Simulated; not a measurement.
# Eu2Bi4Cr4, PBE: a self-consistent calculation at fixed positions

Program: an electronic-structure code (development build), plane waves with its own PAW datasets. The cell is a known structure type with other elements put in, at an estimated volume. It was generated, and needn't be a real material.

## Input

Lengths are in Å, energies in eV and positions fractional. Keys for the starting density, mixing and convergence are left out.

```yaml
crystal:
  lattice:
    - [2.31661363, 4.01249676, 0.0]
    - [6.94984286, -4.01249676, 0.0]
    - [0.0, 0.0, 7.60924935]
  atoms:
    - { symbol: Eu, position: [0.0, 0.0, 0.0], spin: 7.0 }
    - { symbol: Eu, position: [0.5, 0.5, 0.0], spin: 7.0 }
    - { symbol: Bi, position: [0.0, 0.6667, 0.24992], spin: 0.0 }
    - { symbol: Bi, position: [0.5, 0.1667, 0.24992], spin: 0.0 }
    - { symbol: Bi, position: [0.0, 0.3333, 0.75008], spin: 0.0 }
    - { symbol: Bi, position: [0.5, 0.8333, 0.75008], spin: 0.0 }
    - { symbol: Cr, position: [0.0, 0.6667, 0.6276], spin: 3.0 }
    - { symbol: Cr, position: [0.5, 0.1667, 0.6276], spin: 3.0 }
    - { symbol: Cr, position: [0.0, 0.3333, 0.3724], spin: 3.0 }
    - { symbol: Cr, position: [0.5, 0.8333, 0.3724], spin: 3.0 }
kpoints:
  mp_grid: { grid: [4, 3, 3], shift: [0.5, 0.0, 0.5] }
magnetization:
  spin_polarized: true
scf:
  occupations: { method: fermi_dirac }
hamiltonian:
  pseudopotentials: { kind: paw }
  xc: pbe
basis:
  ecutwfc: 420
```

## Result

- Free energy: -80629.3121 eV per cell, -8062.9312 eV per atom (its zero depends on the PAW datasets)
- Energy extrapolated to zero smearing: -80629.2046 eV per cell
- Valence electrons: 150
- k-points at the start of the run: 10
- Spin: collinear
- Total spin moment of the cell: about 30.0 μB

Electrons near each atom are the smooth valence density's integral over a sphere (radii in Å: Eu 1.40, Bi 1.40, Cr 1.40). The spheres may overlap, only waves up to 11 Å⁻¹ are summed, and the values aren't ionic charges. The spin moments are the program's own, from other spheres that don't overlap.

| Atom | Electrons | Spin moment, μB |
|---|---|---|
| Eu 1 | 14.79 | 6.78 |
| Eu 2 | 14.79 | 6.78 |
| Bi 3 | 13.06 | -0.13 |
| Bi 4 | 13.06 | -0.13 |
| Bi 5 | 13.06 | -0.13 |
| Bi 6 | 13.06 | -0.13 |
| Cr 7 | 12.95 | 3.73 |
| Cr 8 | 12.95 | 3.73 |
| Cr 9 | 12.95 | 3.73 |
| Cr 10 | 12.95 | 3.73 |

Long-wave Fourier components of the smooth valence density, as its integral over the cell times exp(-iG·r), in electrons:

| h k l | d, Å | Re | Im |
|---|---|---|---|
| 0 0 1 | 7.609 | -5.73 | 0.00 |
| 1 -1 0 | 4.013 | -18.5 | 0.00 |
| 1 1 0 | 4.013 | -18.5 | 0.00 |
| 0 2 0 | 4.013 | -18.5 | 0.00 |
| 0 0 2 | 3.805 | -17.8 | 0.00 |
| 1 1 1 | 3.549 | 43.0 | 0.00 |
| 1 1 -1 | 3.549 | 29.8 | 0.00 |
| 1 -1 1 | 3.549 | 29.8 | 0.00 |
| 1 -1 -1 | 3.549 | 43.0 | 0.00 |
| 0 2 1 | 3.549 | 29.8 | 0.00 |
| 0 2 -1 | 3.549 | 43.0 | 0.00 |
| 1 1 2 | 2.761 | 63.7 | 0.00 |
| 1 1 -2 | 2.761 | 2.25 | 0.00 |
| 1 -1 2 | 2.761 | 2.25 | 0.00 |

This state isn't known to be the ground state.
